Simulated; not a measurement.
# Na4Cd2In2, r2SCAN: a self-consistent calculation at fixed positions

Program: an electronic-structure code (development build), plane waves with its own PAW datasets. The cell is a known structure type with other elements put in, then strained and with its atoms displaced. It was generated, and needn't be a real material.

## Input

Lengths are in Å, energies in eV and positions fractional. Keys for the starting density, mixing and convergence are left out.

```yaml
crystal:
  lattice:
    - [4.978585, -0.024817, 0.105794]
    - [-2.510784, 4.309404, 0.05004]
    - [0.214365, 0.240843, 10.004069]
  atoms:
    - { symbol: Na, position: [0.316505, 0.644578, 0.420178] }
    - { symbol: Na, position: [0.696337, 0.391563, 0.918253] }
    - { symbol: Na, position: [0.31456, 0.662552, 0.080084] }
    - { symbol: Na, position: [0.661245, 0.320702, 0.585309] }
    - { symbol: Cd, position: [0.990738, 0.013774, 0.259632] }
    - { symbol: Cd, position: [0.00367, 0.98837, 0.758881] }
    - { symbol: In, position: [0.324881, 0.676405, 0.742796] }
    - { symbol: In, position: [0.655875, 0.316954, 0.250585] }
kpoints:
  mp_grid: { grid: [4, 4, 2], shift: [0.0, 0.0, 0.0] }
magnetization:
  spin_polarized: false
scf:
  occupations: { method: gaussian, width: 0.1059 }
  lower_state_search: "off"
hamiltonian:
  pseudopotentials: { kind: paw }
  xc: r2scan
basis:
  ecutwfc: 500
```

## Result

- Free energy: -33715.4999 eV per cell, -4214.4375 eV per atom (its zero depends on the PAW datasets)
- Energy extrapolated to zero smearing: -33715.4847 eV per cell
- Valence electrons: 102
- k-points at the start of the run: 20
- Spin: not polarised

Electrons near each atom are the smooth valence density's integral over a sphere (radii in Å: Na 1.40, Cd 1.40, In 1.40). The spheres may overlap, only waves up to 11 Å⁻¹ are summed, and the values aren't ionic charges.

| Atom | Electrons |
|---|---|
| Na 1 | 8.27 |
| Na 2 | 8.28 |
| Na 3 | 8.25 |
| Na 4 | 8.27 |
| Cd 5 | 18.76 |
| Cd 6 | 18.76 |
| In 7 | 11.51 |
| In 8 | 11.51 |

Long-wave Fourier components of the smooth valence density, as its integral over the cell times exp(-iG·r), in electrons:

| h k l | d, Å | Re | Im |
|---|---|---|---|
| 0 0 1 | 9.989 | -0.60 | 0.33 |
| 0 0 2 | 4.994 | -38.7 | 2.91 |
| 1 -1 0 | 4.326 | 6.82 | -0.29 |
| 0 1 0 | 4.293 | 6.46 | 0.42 |
| 1 0 0 | 4.283 | 10.1 | -0.34 |
| 1 0 1 | 4.027 | 5.86 | 1.60 |
| 0 1 1 | 4.015 | -9.58 | 1.14 |
| 1 -1 1 | 3.989 | 1.62 | -1.71 |
| 1 -1 -1 | 3.951 | -0.14 | -1.62 |
| 0 1 -1 | 3.877 | 6.24 | 2.56 |
| 1 0 -1 | 3.852 | -2.67 | 0.28 |
| 1 0 2 | 3.354 | -27.4 | 4.21 |
| 0 1 2 | 3.336 | -30.4 | 2.33 |
| 0 0 3 | 3.329 | 1.82 | 0.06 |

This state isn't known to be the ground state.
